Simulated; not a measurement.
# Ni2SnV, PBE with spin-orbit coupling: a self-consistent calculation at fixed positions

Program: an electronic-structure code (development build), plane waves with its own PAW datasets. The cell is strained, with displaced atoms. It was generated, and needn't be a real material.

## Input

Lengths are in Å, energies in eV and positions fractional. Keys for the starting density, mixing and convergence are left out.

```yaml
crystal:
  lattice:
    - [0.172184, 3.037877, 3.049998]
    - [3.193641, 0.054918, 3.167264]
    - [3.091059, 3.052561, 0.1575]
  atoms:
    - { symbol: Ni, position: [0.306991, 0.204477, 0.210789] }
    - { symbol: Ni, position: [0.734956, 0.724387, 0.808163] }
    - { symbol: Sn, position: [0.014899, 0.025698, 0.028054] }
    - { symbol: V, position: [0.474356, 0.499949, 0.522396] }
kpoints:
  mp_grid: { grid: [5, 5, 5], shift: [0.0, 0.0, 0.5] }
magnetization:
  noncollinear: true
  spin_orbit: true
scf:
  occupations: { method: methfessel_paxton, width: 0.24 }
hamiltonian:
  pseudopotentials: { kind: paw_fr }
  xc: pbe
basis:
  ecutwfc: 420
```

## Result

- Free energy: -20618.6855 eV per cell, -5154.6714 eV per atom (its zero depends on the PAW datasets)
- Energy extrapolated to zero smearing: -20618.6878 eV per cell
- Valence electrons: 63
- k-points at the start of the run: 63
- Spin: spinor wavefunctions, with every site's spin moment under 0.01 μB

Electrons near each atom are the smooth valence density's integral over a sphere (radii in Å: Ni 1.38, Sn 1.40, V 1.40). The spheres may overlap, only waves up to 11 Å⁻¹ are summed, and the values aren't ionic charges.

| Atom | Electrons |
|---|---|
| Ni 1 | 17.99 |
| Ni 2 | 17.97 |
| Sn 3 | 12.66 |
| V 4 | 12.21 |

Long-wave Fourier components of the smooth valence density, as the integral over the cell of the density times exp(-iG·r), in electrons:

| h k l | d, Å | Re | Im |
|---|---|---|---|
| 1 1 1 | 3.650 | -5.04 | -4.32 |
| 0 1 0 | 3.563 | 1.68 | -1.09 |
| 0 0 1 | 3.407 | 8.63 | -0.83 |
| 1 0 0 | 3.386 | -6.38 | -1.45 |
| 0 1 1 | 3.046 | -9.18 | -8.16 |
| 1 1 0 | 3.021 | -10.7 | -3.20 |
| 1 0 1 | 3.017 | -10.5 | 3.20 |
| 1 2 1 | 2.248 | 33.2 | 2.48 |
| 1 1 2 | 2.168 | 31.0 | -4.57 |
| 2 1 1 | 2.147 | 32.9 | -3.93 |
| 0 1 -1 | 2.122 | 32.0 | 6.88 |
| 1 -1 0 | 2.120 | 31.2 | -5.97 |
| 1 0 -1 | 2.054 | 29.3 | 0.84 |
| 1 2 2 | 1.895 | 7.80 | -0.80 |

A later search on this cell and these settings reached a state 3.8 meV per atom lower, so the state above isn't the ground state.
